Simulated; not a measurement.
# Ca2H2Cl2, CAM-B3LYP: a self-consistent calculation at fixed positions

Program: an electronic-structure code (development build), plane waves with its own PAW datasets. The cell is a known structure type with other elements put in, at an estimated volume. It was generated, and needn't be a real material.

## Input

Lengths are in Å, energies in eV and positions fractional. Keys for the starting density, mixing and convergence are left out.

```yaml
crystal:
  lattice:
    - [3.723465, 0.0, 0.0]
    - [0.0, 3.723465, 0.0]
    - [0.0, 0.0, 7.635131]
  atoms:
    - { symbol: Ca, position: [0.0, 0.5, 0.14] }
    - { symbol: Ca, position: [0.5, 0.0, 0.86] }
    - { symbol: H, position: [0.0, 0.0, 0.0] }
    - { symbol: H, position: [0.5, 0.5, 0.0] }
    - { symbol: Cl, position: [0.0, 0.5, 0.67] }
    - { symbol: Cl, position: [0.5, 0.0, 0.33] }
kpoints:
  mp_grid: { grid: [3, 3, 2], shift: [0, 0, 0] }
magnetization:
  spin_polarized: false
scf:
  occupations: { method: fermi_dirac, width: 0.0337 }
hamiltonian:
  pseudopotentials: { kind: paw }
  xc: cam_b3lyp
total_charge: 2
basis:
  ecutwfc: 420
```

## Result

The hybrid ran on the mesh above. Its free energy and density were then corrected to a 5×5×3 mesh, by adding the change that a BLYP run showed between the two meshes.

- Free energy: -5861.9523 eV per cell, -976.9921 eV per atom (its zero depends on the PAW datasets)
- Valence electrons: 34
- k-points at the start of the run: 6
- Spin: not polarised

Electrons near each atom are the smooth valence density's integral over a sphere (radii in Å: Ca 1.40, H 0.66, Cl 1.28). The spheres may overlap, only waves up to 11 Å⁻¹ are summed, and the values aren't ionic charges.

| Atom | Electrons |
|---|---|
| Ca 1 | 8.33 |
| Ca 2 | 8.33 |
| H 3 | 0.64 |
| H 4 | 0.64 |
| Cl 5 | 5.84 |
| Cl 6 | 5.84 |

Long-wave Fourier components of the smooth valence density, as its integral over the cell times exp(-iG·r), in electrons:

| h k l | d, Å | Re | Im |
|---|---|---|---|
| 0 0 1 | 7.635 | 7.00 | 0.00 |
| 0 0 2 | 3.818 | -5.74 | 0.00 |
| 0 1 1 | 3.347 | 0.00 | 2.47 |
| 0 1 -1 | 3.347 | 0.00 | -2.47 |
| 1 0 1 | 3.347 | 0.00 | -2.47 |
| 1 0 -1 | 3.347 | 0.00 | 2.47 |
| 0 1 2 | 2.666 | 0.00 | 14.7 |
| 0 1 -2 | 2.666 | 0.00 | -14.7 |
| 1 0 2 | 2.666 | 0.00 | -14.7 |
| 1 0 -2 | 2.666 | 0.00 | 14.7 |
| 1 1 0 | 2.633 | -13.8 | 0.00 |
| 1 -1 0 | 2.633 | -13.8 | 0.00 |
| 0 0 3 | 2.545 | -1.82 | 0.00 |
| 1 1 1 | 2.489 | -2.57 | 0.00 |

This state isn't known to be the ground state.
